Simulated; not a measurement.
# NaO3, a composed functional: a self-consistent calculation at fixed positions

Program: an electronic-structure code (development build), plane waves with its own PAW datasets. The system is an isolated atom, molecule or cluster in a periodic box.

## Input

Lengths are in Å, energies in eV and positions fractional. Keys for the starting density, mixing and convergence are left out.

```yaml
crystal:
  lattice:
    - [14.331083, 0.0, 0.0]
    - [0.0, 13.684331, 0.0]
    - [0.0, 0.0, 13.659718]
  atoms:
    - { symbol: Na, position: [0.458484328, 0.565022927, 0.439606648] }
    - { symbol: O, position: [0.441480377, 0.414323585, 0.415070145] }
    - { symbol: O, position: [0.604374564, 0.58237651, 0.447312843] }
    - { symbol: O, position: [0.395625436, 0.585676415, 0.584929855] }
kpoints:
  mp_grid: { grid: [1, 1, 1], shift: [0.0, 0.0, 0.0] }
magnetization:
  spin_polarized: false
scf:
  occupations: { method: methfessel_paxton, width: 0.027 }
  lower_state_search: "off"
hamiltonian:
  pseudopotentials: { kind: paw }
  xc:
    exchange: { pbe: { weight: 1.0, kappa: 0.748, mu: 0.2567 } }
    correlation: lda
basis:
  ecutwfc: 420
```

## Result

- Free energy: -3219.8176 eV per cell, -804.9544 eV per atom (its zero depends on the PAW datasets)
- Energy extrapolated to zero smearing: -3219.8104 eV per cell
- Valence electrons: 27
- k-points at the start of the run: 1
- Spin: not polarised

Electrons near each atom are the smooth valence density's integral over a sphere (radii in Å: Na 1.40, O 0.95). The spheres may overlap, only waves up to 11 Å⁻¹ are summed, and the values aren't ionic charges.

| Atom | Electrons |
|---|---|
| Na 1 | 8.53 |
| O 2 | 5.14 |
| O 3 | 5.14 |
| O 4 | 5.13 |

Long-wave Fourier components of the smooth valence density, as its integral over the cell times exp(-iG·r), in electrons:

| h k l | d, Å | Re | Im |
|---|---|---|---|
| 1 0 0 | 14.331 | -23.4 | -4.30 |
| 0 1 0 | 13.684 | -23.3 | 6.27 |
| 0 0 1 | 13.660 | -23.9 | -5.02 |
| 1 1 0 | 9.897 | 20.0 | -1.30 |
| 1 -1 0 | 9.897 | 20.5 | 8.76 |
| 1 0 1 | 9.888 | 21.9 | 8.36 |
| 1 0 -1 | 9.888 | 19.5 | -1.39 |
| 0 1 1 | 9.668 | 19.7 | -1.34 |
| 0 1 -1 | 9.668 | 21.7 | -10.2 |
| 1 1 1 | 8.014 | -17.9 | -0.90 |
| 1 1 -1 | 8.014 | -17.5 | 4.20 |
| 1 -1 1 | 8.014 | -19.9 | -13.8 |
| 1 -1 -1 | 8.014 | -16.5 | -1.63 |
| 2 0 0 | 7.165 | 14.2 | 7.84 |

This state isn't known to be the ground state.
